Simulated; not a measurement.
# Au2Ba2S8B2, r2SCAN: a self-consistent calculation at fixed positions

Program: an electronic-structure code (development build), plane waves with its own PAW datasets. The cell is a known structure type with other elements put in, at an estimated volume, with no exact symmetry. It was generated, and needn't be a real material.

## Input

Lengths are in Å, energies in eV and positions fractional. Keys for the starting density, mixing and convergence are left out.

```yaml
crystal:
  lattice:
    - [-0.00840941, 6.06024541, 0.06785412]
    - [7.50730036, -3.04021288, 0.10699365]
    - [1.38300334, -0.08249231, -7.06581918]
  atoms:
    - { symbol: Au, position: [0.4422, 0.910037, 0.245914] }
    - { symbol: Au, position: [0.559478, 0.10041, 0.763626] }
    - { symbol: Ba, position: [0.819124, 0.634314, 0.703732] }
    - { symbol: Ba, position: [0.187815, 0.373862, 0.312244] }
    - { symbol: S, position: [0.33563, 0.679095, 0.550899] }
    - { symbol: S, position: [0.658452, 0.317998, 0.46348] }
    - { symbol: S, position: [0.982624, 0.930638, 0.32611] }
    - { symbol: S, position: [0.023834, 0.074329, 0.678333] }
    - { symbol: S, position: [0.59947, 0.71261, 0.057812] }
    - { symbol: S, position: [0.886554, 0.270896, 0.939672] }
    - { symbol: S, position: [0.406475, 0.283433, 0.938998] }
    - { symbol: S, position: [0.124372, 0.732753, 0.069893] }
    - { symbol: B, position: [0.884123, 0.791633, 0.154162] }
    - { symbol: B, position: [0.104657, 0.190628, 0.858232] }
kpoints:
  mp_grid: { grid: [3, 3, 3], shift: [0.0, 0.5, 0.5] }
magnetization:
  spin_polarized: false
scf:
  occupations: { method: fermi_dirac }
  lower_state_search: "off"
hamiltonian:
  pseudopotentials: { kind: paw }
  xc: r2scan
basis:
  ecutwfc: 500
```

## Result

- Free energy: -45823.5078 eV per cell, -3273.1077 eV per atom (its zero depends on the PAW datasets)
- Energy extrapolated to zero smearing: -45823.3556 eV per cell
- Valence electrons: 112
- k-points at the start of the run: 14
- Spin: not polarised

Electrons near each atom are the smooth valence density's integral over a sphere (radii in Å: Au 1.40, Ba 1.40, S 1.32, B 1.15). The spheres may overlap, only waves up to 11 Å⁻¹ are summed, and the values aren't ionic charges.

| Atom | Electrons |
|---|---|
| Au 1 | 17.65 |
| Au 2 | 17.70 |
| Ba 3 | 7.35 |
| Ba 4 | 7.35 |
| S 5 | 5.20 |
| S 6 | 5.22 |
| S 7 | 5.48 |
| S 8 | 5.57 |
| S 9 | 5.50 |
| S 10 | 5.51 |
| S 11 | 5.46 |
| S 12 | 5.50 |
| B 13 | 3.45 |
| B 14 | 3.52 |

Long-wave Fourier components of the smooth valence density, as its integral over the cell times exp(-iG·r), in electrons:

| h k l | d, Å | Re | Im |
|---|---|---|---|
| 0 1 0 | 7.390 | 20.7 | -0.75 |
| 0 0 1 | 7.089 | 3.95 | 0.42 |
| 0 1 1 | 5.627 | 23.4 | -0.83 |
| 1 0 0 | 5.609 | -17.8 | -0.22 |
| 1 -1 0 | 5.604 | -18.8 | -1.06 |
| 0 1 -1 | 4.723 | -17.2 | 0.34 |
| 1 -1 -1 | 4.594 | -11.2 | -0.92 |
| 1 0 1 | 4.498 | -17.7 | 1.06 |
| 1 0 -1 | 4.306 | 14.6 | 0.80 |
| 1 -1 1 | 4.221 | 10.1 | -0.11 |
| 1 1 0 | 3.825 | -11.3 | 0.71 |
| 1 -2 0 | 3.820 | -16.6 | -1.41 |
| 0 2 0 | 3.695 | -6.79 | -1.15 |
| 1 -2 -1 | 3.594 | -17.3 | -2.11 |

This state isn't known to be the ground state.
